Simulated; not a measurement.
# RbH, PBE: a self-consistent calculation at fixed positions

Program: an electronic-structure code (development build), plane waves with its own PAW datasets. The cell is strained, with displaced atoms. It was generated, and needn't be a real material.

## Input

Lengths are in Å, energies in eV and positions fractional. Keys for the starting density, mixing and convergence are left out.

```yaml
crystal:
  lattice:
    - [-0.05022, 3.064879, 3.022726]
    - [3.015495, -0.023082, 2.995589]
    - [3.036255, 3.058501, -0.043842]
  atoms:
    - { symbol: Rb, position: [0.987802, 0.054069, 0.960617] }
    - { symbol: H, position: [0.460555, 0.535138, 0.515258] }
kpoints:
  mp_grid: { grid: [5, 5, 5], shift: [0.0, 0.0, 0.5] }
magnetization:
  spin_polarized: false
scf:
  occupations: { method: fermi_dirac }
  lower_state_search: "off"
hamiltonian:
  pseudopotentials: { kind: paw }
  xc: pbe
basis:
  ecutwfc: 420
```

## Result

- Free energy: -3283.5290 eV per cell, -1641.7645 eV per atom (its zero depends on the PAW datasets)
- Energy extrapolated to zero smearing: -3283.5290 eV per cell
- Valence electrons: 10
- k-points at the start of the run: 63
- Spin: not polarised

Electrons near each atom are the smooth valence density's integral over a sphere (radii in Å: Rb 1.40, H 0.66). The spheres may overlap, only waves up to 11 Å⁻¹ are summed, and the values aren't ionic charges.

| Atom | Electrons |
|---|---|
| Rb 1 | 7.45 |
| H 2 | 0.59 |

Long-wave Fourier components of the smooth valence density, as its integral over the cell times exp(-iG·r), in electrons:

| h k l | d, Å | Re | Im |
|---|---|---|---|
| 1 0 0 | 3.556 | 4.08 | 0.15 |
| 0 0 1 | 3.546 | 3.91 | 1.32 |
| 0 1 0 | 3.514 | 3.76 | -1.45 |
| 1 1 1 | 3.478 | 3.99 | -0.01 |
| 1 0 1 | 3.073 | 4.96 | 1.51 |
| 0 1 1 | 3.050 | 5.09 | -0.67 |
| 1 1 0 | 3.030 | 4.97 | -1.08 |
| 1 -1 0 | 2.175 | 2.58 | 1.17 |
| 1 0 -1 | 2.175 | 2.77 | -0.22 |
| 0 1 -1 | 2.164 | 2.41 | -1.33 |
| 1 1 2 | 2.154 | 2.70 | 0.44 |
| 2 1 1 | 2.152 | 2.74 | 0.23 |
| 1 2 1 | 2.125 | 2.51 | -0.90 |
| 2 0 1 | 1.856 | 0.98 | 0.42 |

This state isn't known to be the ground state.
